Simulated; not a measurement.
# LuAl2O4, a composed functional: a self-consistent calculation at fixed positions

Program: an electronic-structure code (development build), plane waves with its own PAW datasets. The cell is a known structure type with other elements put in, then strained and with its atoms displaced. It was generated, and needn't be a real material.

## Input

Lengths are in Å, energies in eV and positions fractional. Keys for the starting density, mixing and convergence are left out.

```yaml
crystal:
  lattice:
    - [3.410215, 0.052826, 0.037128]
    - [-1.659358, 3.12541, -0.007791]
    - [0.060434, -2.070746, 9.256383]
  atoms:
    - { symbol: Lu, position: [0.065496, 0.043201, 0.979001] }
    - { symbol: Al, position: [0.207615, 0.493371, 0.633384] }
    - { symbol: Al, position: [0.845116, 0.568736, 0.333138] }
    - { symbol: O, position: [0.16167, 0.32003, 0.380774] }
    - { symbol: O, position: [0.90776, 0.807503, 0.618407] }
    - { symbol: O, position: [0.26696, 0.518289, 0.851081] }
    - { symbol: O, position: [0.668907, 0.466735, 0.103605] }
kpoints:
  mp_grid: { grid: [6, 6, 2], shift: [0.5, 0.5, 0.0] }
magnetization:
  spin_polarized: false
scf:
  occupations: { method: fermi_dirac, width: 0.0139 }
  lower_state_search: "off"
hamiltonian:
  pseudopotentials: { kind: paw }
  xc: { exchange: { rpbe: 0.7, b88: 0.3 }, correlation: pbe }
basis:
  ecutwfc: 420
```

## Result

- Free energy: -18115.3114 eV per cell, -2587.9016 eV per atom (its zero depends on the PAW datasets)
- Energy extrapolated to zero smearing: -18115.3114 eV per cell
- Valence electrons: 55
- k-points at the start of the run: 36
- Spin: not polarised

Electrons near each atom are the smooth valence density's integral over a sphere (radii in Å: Lu 1.40, Al 1.40, O 0.95). The spheres may overlap, only waves up to 11 Å⁻¹ are summed, and the values aren't ionic charges.

| Atom | Electrons |
|---|---|
| Lu 1 | 22.98 |
| Al 2 | 2.37 |
| Al 3 | 2.33 |
| O 4 | 5.68 |
| O 5 | 5.68 |
| O 6 | 5.70 |
| O 7 | 5.67 |

Long-wave Fourier components of the smooth valence density, as its integral over the cell times exp(-iG·r), in electrons:

| h k l | d, Å | Re | Im |
|---|---|---|---|
| 0 0 1 | 9.262 | 20.2 | 3.96 |
| 0 0 2 | 4.631 | 19.8 | 5.22 |
| 0 1 -1 | 3.128 | 17.2 | -9.09 |
| 0 0 3 | 3.087 | 16.5 | 4.26 |
| 0 1 0 | 3.077 | 6.44 | -4.74 |
| 1 0 0 | 3.025 | 19.7 | -8.90 |
| 1 0 -1 | 2.953 | 5.61 | -9.08 |
| 1 -1 0 | 2.940 | 24.0 | -1.06 |
| 1 -1 1 | 2.905 | 11.3 | -1.76 |
| 0 1 -2 | 2.863 | 8.13 | -5.53 |
| 1 0 1 | 2.804 | 11.5 | -1.32 |
| 0 1 1 | 2.748 | 4.62 | -1.52 |
| 1 -1 -1 | 2.709 | 14.6 | -5.81 |
| 1 0 -2 | 2.641 | -0.45 | -8.18 |

This state isn't known to be the ground state.
